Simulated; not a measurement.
# Ti6AlAs, r2SCAN: a self-consistent calculation at fixed positions

Program: an electronic-structure code (development build), plane waves with its own PAW datasets. The cell is a crystal's, with a point defect. It was generated, and needn't be a real material.

## Input

Lengths are in Å, energies in eV and positions fractional. Keys for the starting density, mixing and convergence are left out.

```yaml
crystal:
  lattice:
    - [2.843815, 4.948135, 0.021633]
    - [-2.85388, 4.953946, 0.026782]
    - [-0.004166, 0.022618, 4.634857]
  atoms:
    - { symbol: Ti, position: [0.866466, 0.275555, 0.266816] }
    - { symbol: Ti, position: [0.672023, 0.163543, 0.769019] }
    - { symbol: Ti, position: [0.812295, 0.822456, 0.214475] }
    - { symbol: Ti, position: [0.184011, 0.640269, 0.765014] }
    - { symbol: Ti, position: [0.328205, 0.828726, 0.222651] }
    - { symbol: Ti, position: [0.145141, 0.165547, 0.728573] }
    - { symbol: Al, position: [0.330267, 0.359284, 0.266793] }
    - { symbol: As, position: [0.671063, 0.685641, 0.69078] }
kpoints:
  mp_grid: { grid: [4, 4, 4], shift: [0.5, 0.0, 0.0] }
magnetization:
  spin_polarized: false
scf:
  occupations: { method: fermi_dirac }
  lower_state_search: "off"
hamiltonian:
  pseudopotentials: { kind: paw }
  xc: r2scan
basis:
  ecutwfc: 500
```

## Result

- Free energy: -20433.4754 eV per cell, -2554.1844 eV per atom (its zero depends on the PAW datasets)
- Energy extrapolated to zero smearing: -20433.3425 eV per cell
- Valence electrons: 90
- k-points at the start of the run: 32
- Spin: not polarised

Electrons near each atom are the smooth valence density's integral over a sphere (radii in Å: Ti 1.40, Al 1.40, As 1.40). The spheres may overlap, only waves up to 11 Å⁻¹ are summed, and the values aren't ionic charges.

| Atom | Electrons |
|---|---|
| Ti 1 | 11.07 |
| Ti 2 | 11.01 |
| Ti 3 | 11.02 |
| Ti 4 | 11.00 |
| Ti 5 | 11.02 |
| Ti 6 | 11.02 |
| Al 7 | 2.37 |
| As 8 | 14.28 |

Long-wave Fourier components of the smooth valence density, as its integral over the cell times exp(-iG·r), in electrons:

| h k l | d, Å | Re | Im |
|---|---|---|---|
| 1 1 0 | 4.951 | 2.37 | -8.67 |
| 0 1 0 | 4.943 | 5.13 | 8.75 |
| 1 0 0 | 4.934 | 4.15 | 9.23 |
| 0 0 1 | 4.635 | -1.21 | 10.2 |
| 1 1 1 | 3.400 | -2.03 | 0.93 |
| 0 1 1 | 3.392 | 6.33 | -5.54 |
| 1 0 1 | 3.384 | 3.69 | -7.26 |
| 1 0 -1 | 3.373 | -2.53 | 2.08 |
| 0 1 -1 | 3.370 | -1.05 | 7.09 |
| 1 1 -1 | 3.367 | 7.57 | 11.8 |
| 1 2 0 | 2.858 | -2.63 | -9.98 |
| 2 1 0 | 2.853 | -3.09 | -7.02 |
| 1 -1 0 | 2.849 | -2.32 | 8.37 |
| 2 2 0 | 2.475 | -17.5 | 5.28 |

This state isn't known to be the ground state.
